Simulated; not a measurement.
# PtMg3N, Hartree-Fock: a self-consistent calculation at fixed positions

Program: an electronic-structure code (development build), plane waves with its own PAW datasets. The cell is a known structure type with other elements put in, at an estimated volume. It was generated, and needn't be a real material.

## Input

Lengths are in Å, energies in eV and positions fractional. Keys for the starting density, mixing and convergence are left out.

```yaml
crystal:
  lattice:
    - [4.163592, 0.0, 0.0]
    - [0.0, 4.163592, 0.0]
    - [0.0, 0.0, 4.163592]
  atoms:
    - { symbol: Pt, position: [0.0, 0.0, 0.0] }
    - { symbol: Mg, position: [0.0, 0.5, 0.5] }
    - { symbol: Mg, position: [0.5, 0.0, 0.5] }
    - { symbol: Mg, position: [0.5, 0.5, 0.0] }
    - { symbol: "N", position: [0.5, 0.5, 0.5] }
kpoints:
  mp_grid: { grid: [3, 3, 3], shift: [0, 0, 0] }
magnetization:
  spin_polarized: false
scf:
  occupations: { method: fermi_dirac }
hamiltonian:
  pseudopotentials: { kind: paw }
  xc: hf
basis:
  ecutwfc: 420
```

## Result

The hybrid ran on the mesh above. Its free energy and density were then corrected to a 4×4×4 mesh, by adding the change that a PBE run showed between the two meshes.

- Free energy: -18510.7866 eV per cell, -3702.1573 eV per atom (its zero depends on the PAW datasets)
- Valence electrons: 53
- k-points at the start of the run: 4
- Spin: not polarised

Electrons near each atom are the smooth valence density's integral over a sphere (radii in Å: Pt 1.40, Mg 1.40, N 1.02). The spheres may overlap, only waves up to 11 Å⁻¹ are summed, and the values aren't ionic charges.

| Atom | Electrons |
|---|---|
| Pt 1 | 17.21 |
| Mg 2 | 9.32 |
| Mg 3 | 9.32 |
| Mg 4 | 9.32 |
| N 5 | 5.09 |

Long-wave Fourier components of the smooth valence density, as its integral over the cell times exp(-iG·r), in electrons:

| h k l | d, Å | Re | Im |
|---|---|---|---|
| 0 0 1 | 4.164 | 1.47 | 0.00 |
| 0 1 0 | 4.164 | 1.47 | 0.00 |
| 1 0 0 | 4.164 | 1.47 | 0.00 |
| 0 1 1 | 2.944 | 7.44 | 0.00 |
| 0 1 -1 | 2.944 | 7.44 | 0.00 |
| 1 0 1 | 2.944 | 7.44 | 0.00 |
| 1 0 -1 | 2.944 | 7.44 | 0.00 |
| 1 1 0 | 2.944 | 7.44 | 0.00 |
| 1 -1 0 | 2.944 | 7.44 | 0.00 |
| 1 1 1 | 2.404 | 24.9 | 0.00 |
| 1 1 -1 | 2.404 | 24.9 | 0.00 |
| 1 -1 1 | 2.404 | 24.9 | 0.00 |
| 1 -1 -1 | 2.404 | 24.9 | 0.00 |
| 0 0 2 | 2.082 | 26.9 | 0.00 |

This state isn't known to be the ground state.
